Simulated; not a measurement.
# Li8I4Te4, r2SCAN: a self-consistent calculation at fixed positions

Program: an electronic-structure code (development build), plane waves with its own PAW datasets. The cell is a known structure type with other elements put in, then strained and with its atoms displaced. It was generated, and needn't be a real material.

## Input

Lengths are in Å, energies in eV and positions fractional. Keys for the starting density, mixing and convergence are left out.

```yaml
crystal:
  lattice:
    - [6.823847, 0.003202, 0.018447]
    - [0.003281, 6.815893, -0.012809]
    - [0.024307, -0.016812, 8.98916]
  atoms:
    - { symbol: Li, position: [0.802385, 0.247144, 0.666559] }
    - { symbol: Li, position: [0.257469, 0.745631, 0.671078] }
    - { symbol: Li, position: [0.236079, 0.265414, 0.712882] }
    - { symbol: Li, position: [0.723161, 0.721893, 0.658039] }
    - { symbol: Li, position: [0.243995, 0.757753, 0.126384] }
    - { symbol: Li, position: [0.806435, 0.260935, 0.171427] }
    - { symbol: Li, position: [0.781074, 0.731682, 0.164766] }
    - { symbol: Li, position: [0.235021, 0.264814, 0.166143] }
    - { symbol: I, position: [0.994496, 0.980713, 0.5251] }
    - { symbol: I, position: [0.472961, 0.488375, 0.468002] }
    - { symbol: I, position: [0.527349, 0.524289, 0.993827] }
    - { symbol: I, position: [0.966884, 0.940784, 0.000644] }
    - { symbol: Te, position: [0.999033, 0.524024, 0.253528] }
    - { symbol: Te, position: [0.514354, 0.969423, 0.243228] }
    - { symbol: Te, position: [0.528417, 0.048568, 0.758389] }
    - { symbol: Te, position: [0.965204, 0.51428, 0.768889] }
kpoints:
  mp_grid: { grid: [3, 3, 2], shift: [0.0, 0.0, 0.0] }
magnetization:
  spin_polarized: false
scf:
  occupations: { method: gaussian, width: 0.2851 }
  lower_state_search: "off"
hamiltonian:
  pseudopotentials: { kind: paw }
  xc: r2scan
basis:
  ecutwfc: 500
```

## Result

- Free energy: -59742.7605 eV per cell, -3733.9225 eV per atom (its zero depends on the PAW datasets)
- Energy extrapolated to zero smearing: -59742.5034 eV per cell
- Valence electrons: 156
- k-points at the start of the run: 10
- Spin: not polarised

Electrons near each atom are the smooth valence density's integral over a sphere (radii in Å: Li 1.40, I 1.40, Te 1.40). The spheres may overlap, only waves up to 11 Å⁻¹ are summed, and the values aren't ionic charges.

| Atom | Electrons |
|---|---|
| Li 1 | 3.13 |
| Li 2 | 2.59 |
| Li 3 | 2.72 |
| Li 4 | 2.82 |
| Li 5 | 2.92 |
| Li 6 | 2.78 |
| Li 7 | 3.42 |
| Li 8 | 2.58 |
| I 9 | 15.14 |
| I 10 | 15.05 |
| I 11 | 15.10 |
| I 12 | 15.17 |
| Te 13 | 14.30 |
| Te 14 | 14.09 |
| Te 15 | 14.14 |
| Te 16 | 14.25 |

Long-wave Fourier components of the smooth valence density, as its integral over the cell times exp(-iG·r), in electrons:

| h k l | d, Å | Re | Im |
|---|---|---|---|
| 0 0 1 | 8.989 | 4.52 | 0.40 |
| 1 0 0 | 6.824 | 2.42 | 10.4 |
| 0 1 0 | 6.816 | -2.98 | 10.4 |
| 1 0 1 | 5.449 | -3.70 | 9.64 |
| 0 1 -1 | 5.441 | -7.75 | 2.59 |
| 0 1 1 | 5.421 | 5.99 | 10.6 |
| 1 0 -1 | 5.421 | 4.14 | 3.18 |
| 1 1 0 | 4.825 | 1.51 | 11.0 |
| 1 -1 0 | 4.820 | 4.51 | -4.79 |
| 0 0 2 | 4.495 | -6.75 | -9.27 |
| 1 -1 1 | 4.259 | 4.13 | -3.31 |
| 1 1 1 | 4.253 | -6.75 | 0.03 |
| 1 1 -1 | 4.249 | -1.78 | -3.26 |
| 1 -1 -1 | 4.237 | -7.94 | -3.26 |

This state isn't known to be the ground state.
